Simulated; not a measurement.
# SbO2Mn2, a composed functional: a self-consistent calculation at fixed positions

Program: an electronic-structure code (development build), plane waves with its own PAW datasets. The cell is a known structure type with other elements put in, at an estimated volume. It was generated, and needn't be a real material.

## Input

Lengths are in Å, energies in eV and positions fractional. Keys for the starting density, mixing and convergence are left out.

```yaml
crystal:
  lattice:
    - [0.0, 3.48812, 0.0]
    - [3.48812, 0.0, 0.0]
    - [1.74406, 1.74406, -5.954234]
  atoms:
    - { symbol: Sb, position: [0.0, 0.0, 0.0] }
    - { symbol: O, position: [0.25, 0.75, 0.5] }
    - { symbol: O, position: [0.75, 0.25, 0.5] }
    - { symbol: Mn, position: [0.344, 0.344, 0.312], spin: 4.5 }
    - { symbol: Mn, position: [0.656, 0.656, 0.688], spin: 4.5 }
kpoints:
  mp_grid: { grid: [3, 3, 2], shift: [0, 0, 0] }
magnetization:
  spin_polarized: true
scf:
  occupations: { method: fermi_dirac, width: 0.126 }
hamiltonian:
  pseudopotentials: { kind: paw }
  xc: { preset: r2scan0, exx: 0.364 }
basis:
  ecutwfc: 500
```

## Result

The hybrid ran on the mesh above. Its free energy and density were then corrected to a 5×5×3 mesh, by adding the change that an r2SCAN run showed between the two meshes.

- Free energy: -15439.2215 eV per cell, -3087.8443 eV per atom (its zero depends on the PAW datasets)
- Valence electrons: 57
- k-points at the start of the run: 8
- Spin: collinear
- Total spin moment of the cell: about 8.0 μB

Electrons near each atom are the smooth valence density's integral over a sphere (radii in Å: Sb 1.40, O 0.95, Mn 1.40). The spheres may overlap, only waves up to 11 Å⁻¹ are summed, and the values aren't ionic charges. The spin moments are the program's own, from other spheres that don't overlap.

| Atom | Electrons | Spin moment, μB |
|---|---|---|
| Sb 1 | 13.03 | -0.28 |
| O 2 | 5.73 | -0.26 |
| O 3 | 5.73 | -0.26 |
| Mn 4 | 14.29 | 4.02 |
| Mn 5 | 14.29 | 4.02 |

Long-wave Fourier components of the smooth valence density, as its integral over the cell times exp(-iG·r), in electrons:

| h k l | d, Å | Re | Im |
|---|---|---|---|
| 0 0 1 | 5.954 | -8.72 | 0.00 |
| 0 1 0 | 3.348 | -2.53 | 0.00 |
| 0 1 1 | 3.348 | -2.54 | 0.00 |
| 1 0 0 | 3.348 | -2.53 | 0.00 |
| 1 0 1 | 3.348 | -2.54 | 0.00 |
| 0 0 2 | 2.977 | 3.30 | 0.00 |
| 0 1 2 | 2.620 | 26.3 | 0.00 |
| 0 1 -1 | 2.620 | 26.3 | 0.00 |
| 1 0 2 | 2.620 | 26.3 | 0.00 |
| 1 0 -1 | 2.620 | 26.3 | 0.00 |
| 1 1 1 | 2.466 | 17.7 | 0.00 |
| 1 -1 0 | 2.466 | 17.7 | 0.00 |
| 1 1 0 | 2.279 | 7.46 | 0.00 |
| 1 1 2 | 2.279 | 7.45 | 0.00 |

This state isn't known to be the ground state.
